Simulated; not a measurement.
# Ni6MnO8Cu, BLYP: a self-consistent calculation at fixed positions

Program: an electronic-structure code (development build), plane waves with its own PAW datasets. The cell is a crystal's, with a point defect. It was generated, and needn't be a real material.

## Input

Lengths are in Å, energies in eV and positions fractional. Keys for the starting density, mixing and convergence are left out.

```yaml
crystal:
  lattice:
    - [0.005517, 4.38417, 4.334988]
    - [4.327877, -0.00974, 4.350246]
    - [4.349068, 4.420619, -0.030931]
  atoms:
    - { symbol: Ni, position: [0.472982, 0.980218, 0.034985] }
    - { symbol: Ni, position: [0.552048, 0.974112, 0.477356] }
    - { symbol: Ni, position: [0.003229, 0.486123, 0.511267] }
    - { symbol: Ni, position: [0.978201, 0.520653, 0.010591] }
    - { symbol: Ni, position: [0.486204, 0.493934, 0.003959] }
    - { symbol: Ni, position: [0.002072, 0.996549, 0.48089] }
    - { symbol: Mn, position: [0.017248, 0.984404, 0.976697] }
    - { symbol: O, position: [0.241155, 0.238964, 0.261395] }
    - { symbol: O, position: [0.754279, 0.776258, 0.771449] }
    - { symbol: O, position: [0.750036, 0.236525, 0.250622] }
    - { symbol: O, position: [0.213605, 0.746595, 0.258999] }
    - { symbol: O, position: [0.227078, 0.781492, 0.760016] }
    - { symbol: O, position: [0.782453, 0.207662, 0.770193] }
    - { symbol: O, position: [0.239878, 0.211426, 0.78] }
    - { symbol: O, position: [0.750636, 0.767873, 0.22747] }
    - { symbol: Cu, position: [0.539496, 0.400545, 0.527619] }
kpoints:
  mp_grid: { grid: [4, 4, 4], shift: [0.0, 0.5, 0.0] }
magnetization:
  spin_polarized: false
scf:
  occupations: { method: fermi_dirac }
  lower_state_search: "off"
hamiltonian:
  pseudopotentials: { kind: paw }
  xc: blyp
total_charge: 1
basis:
  ecutwfc: 420
```

## Result

- Free energy: -50185.7696 eV per cell, -3136.6106 eV per atom (its zero depends on the PAW datasets)
- Energy extrapolated to zero smearing: -50185.4003 eV per cell
- Valence electrons: 189
- k-points at the start of the run: 32
- Spin: not polarised

Electrons near each atom are the smooth valence density's integral over a sphere (radii in Å: Ni 1.38, Mn 1.40, O 0.95, Cu 1.40). The spheres may overlap, only waves up to 11 Å⁻¹ are summed, and the values aren't ionic charges.

| Atom | Electrons |
|---|---|
| Ni 1 | 17.44 |
| Ni 2 | 17.41 |
| Ni 3 | 17.27 |
| Ni 4 | 17.40 |
| Ni 5 | 17.18 |
| Ni 6 | 17.50 |
| Mn 7 | 15.10 |
| O 8 | 5.56 |
| O 9 | 5.54 |
| O 10 | 5.62 |
| O 11 | 5.59 |
| O 12 | 5.59 |
| O 13 | 5.58 |
| O 14 | 5.57 |
| O 15 | 5.61 |
| Cu 16 | 18.42 |

Long-wave Fourier components of the smooth valence density, as its integral over the cell times exp(-iG·r), in electrons:

| h k l | d, Å | Re | Im |
|---|---|---|---|
| 0 0 1 | 5.076 | -1.40 | -3.32 |
| 0 1 0 | 5.043 | 4.78 | -3.57 |
| 1 1 1 | 5.029 | -2.92 | -2.43 |
| 1 0 0 | 5.021 | 1.11 | 5.59 |
| 1 0 1 | 4.407 | -3.46 | -6.26 |
| 1 1 0 | 4.358 | -2.38 | 6.05 |
| 0 1 1 | 4.336 | -2.75 | 8.38 |
| 0 1 -1 | 3.115 | -6.78 | 15.4 |
| 1 1 2 | 3.100 | -3.03 | 9.94 |
| 2 1 1 | 3.083 | -1.16 | -0.04 |
| 1 -1 0 | 3.081 | -4.81 | -9.33 |
| 1 0 -1 | 3.079 | -3.08 | -12.2 |
| 1 2 1 | 3.068 | -7.21 | 4.58 |
| 1 0 2 | 2.664 | -2.86 | 14.3 |

This state isn't known to be the ground state.
